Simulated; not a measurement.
# Pt4Ce4, PBE +U: a self-consistent calculation at fixed positions

Program: an electronic-structure code (development build), plane waves with its own PAW datasets. The cell is a known structure type with other elements put in, at an estimated volume. It was generated, and needn't be a real material.

## Input

Lengths are in Å, energies in eV and positions fractional. Keys for the starting density, mixing and convergence are left out.

```yaml
crystal:
  lattice:
    - [7.26651742, 0.0, 0.0]
    - [0.0, 4.52179484, 0.0]
    - [0.0, 0.0, 5.65376423]
  atoms:
    - { symbol: Pt, position: [0.04, 0.25, 0.653] }
    - { symbol: Pt, position: [0.46, 0.75, 0.153] }
    - { symbol: Pt, position: [0.54, 0.25, 0.847] }
    - { symbol: Pt, position: [0.96, 0.75, 0.347] }
    - { symbol: Ce, position: [0.185, 0.25, 0.144] }
    - { symbol: Ce, position: [0.315, 0.75, 0.644] }
    - { symbol: Ce, position: [0.685, 0.25, 0.356] }
    - { symbol: Ce, position: [0.815, 0.75, 0.856] }
kpoints:
  mp_grid: { grid: [3, 4, 3], shift: [0.5, 0.5, 0.0] }
magnetization:
  spin_polarized: true
scf:
  occupations: { method: fermi_dirac }
hamiltonian:
  pseudopotentials: { kind: paw }
  xc: pbe
  hubbard:
    projectors: atomic
    sites: [{ species: Ce, l: f, u: 3.19, j: 0.6 }]
basis:
  ecutwfc: 420
```

## Result

- Free energy: -76400.3392 eV per cell, -9550.0424 eV per atom (its zero depends on the PAW datasets)
- Energy extrapolated to zero smearing: -76400.2624 eV per cell
- Valence electrons: 120
- k-points at the start of the run: 8
- Spin: collinear
- Total spin moment of the cell: about 4.3 μB

Electrons near each atom are the smooth valence density's integral over a sphere (radii in Å: Pt 1.40, Ce 1.40). The spheres may overlap, only waves up to 11 Å⁻¹ are summed, and the values aren't ionic charges. The spin moments are the program's own, from other spheres that don't overlap.

| Atom | Electrons | Spin moment, μB |
|---|---|---|
| Pt 1 | 17.08 | -0.01 |
| Pt 2 | 17.08 | -0.01 |
| Pt 3 | 17.08 | -0.01 |
| Pt 4 | 17.08 | -0.01 |
| Ce 5 | 9.42 | 0.98 |
| Ce 6 | 9.42 | 0.98 |
| Ce 7 | 9.42 | 0.98 |
| Ce 8 | 9.42 | 0.98 |

Long-wave Fourier components of the smooth valence density, as the integral over the cell of the density times exp(-iG·r), in electrons:

| h k l | d, Å | Re | Im |
|---|---|---|---|
| 1 0 1 | 4.462 | -24.1 | 0.00 |
| 1 0 -1 | 4.462 | -24.1 | 0.00 |
| 2 0 0 | 3.633 | 27.9 | 0.00 |
| 0 1 1 | 3.531 | 22.5 | 0.00 |
| 0 1 -1 | 3.531 | -22.5 | 0.00 |
| 1 1 1 | 3.176 | -4.96 | 0.00 |
| 1 1 -1 | 3.176 | -4.96 | 0.00 |
| 1 -1 1 | 3.176 | 4.96 | 0.00 |
| 1 -1 -1 | 3.176 | 4.96 | 0.00 |
| 2 0 1 | 3.057 | 6.71 | 0.00 |
| 2 0 -1 | 3.057 | -6.71 | 0.00 |
| 2 1 0 | 2.832 | -32.0 | 0.00 |
| 2 -1 0 | 2.832 | 32.0 | 0.00 |
| 0 0 2 | 2.827 | -18.3 | 0.00 |

This state isn't known to be the ground state. An open f shell has many self-consistent states, and a run often ends in a higher one.
